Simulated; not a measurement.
# ZnMnK2P2, r2SCAN: a self-consistent calculation at fixed positions

Program: an electronic-structure code (development build), plane waves with its own PAW datasets. The cell is a crystal's, with a point defect. It was generated, and needn't be a real material.

## Input

Lengths are in Å, energies in eV and positions fractional. Keys for the starting density, mixing and convergence are left out.

```yaml
crystal:
  lattice:
    - [4.099286, 0.003717, 0.032944]
    - [0.003717, 4.190263, -0.054595]
    - [0.059091, -0.097925, 7.542654]
  atoms:
    - { symbol: Zn, position: [0.04686, 0.031604, 0.020774] }
    - { symbol: Mn, position: [0.453267, 0.526793, 0.008162] }
    - { symbol: K, position: [0.489705, 0.923784, 0.621496] }
    - { symbol: K, position: [0.048304, 0.445842, 0.365029] }
    - { symbol: P, position: [0.490239, 0.108587, 0.169759] }
    - { symbol: P, position: [0.023535, 0.524761, 0.820889] }
kpoints:
  mp_grid: { grid: [5, 4, 3], shift: [0.0, 0.0, 0.0] }
magnetization:
  spin_polarized: false
scf:
  occupations: { method: fermi_dirac }
  lower_state_search: "off"
hamiltonian:
  pseudopotentials: { kind: paw }
  xc: r2scan
basis:
  ecutwfc: 500
```

## Result

- Free energy: -11832.5860 eV per cell, -1972.0977 eV per atom (its zero depends on the PAW datasets)
- Energy extrapolated to zero smearing: -11832.4936 eV per cell
- Valence electrons: 55
- k-points at the start of the run: 31
- Spin: not polarised

Electrons near each atom are the smooth valence density's integral over a sphere (radii in Å: Zn 1.40, Mn 1.40, K 1.40, P 1.39). The spheres may overlap, only waves up to 11 Å⁻¹ are summed, and the values aren't ionic charges.

| Atom | Electrons |
|---|---|
| Zn 1 | 11.53 |
| Mn 2 | 14.68 |
| K 3 | 7.89 |
| K 4 | 7.97 |
| P 5 | 4.90 |
| P 6 | 4.58 |

Long-wave Fourier components of the smooth valence density, as its integral over the cell times exp(-iG·r), in electrons:

| h k l | d, Å | Re | Im |
|---|---|---|---|
| 0 0 1 | 7.540 | 18.2 | -2.51 |
| 0 1 0 | 4.189 | -3.56 | -0.56 |
| 1 0 0 | 4.099 | -2.71 | -9.32 |
| 0 0 2 | 3.770 | 16.8 | -3.89 |
| 0 1 -1 | 3.703 | 2.71 | -4.18 |
| 1 0 1 | 3.626 | -3.30 | -9.03 |
| 0 1 1 | 3.622 | -7.88 | 1.89 |
| 1 0 -1 | 3.577 | -0.50 | -0.61 |
| 1 1 0 | 2.933 | 5.28 | -3.77 |
| 1 -1 0 | 2.927 | 6.01 | 7.48 |
| 0 1 -2 | 2.839 | -3.56 | 12.7 |
| 1 0 2 | 2.797 | -2.56 | 5.63 |
| 0 1 2 | 2.767 | 1.44 | -10.8 |
| 1 -1 1 | 2.756 | 21.3 | -2.09 |

This state isn't known to be the ground state.
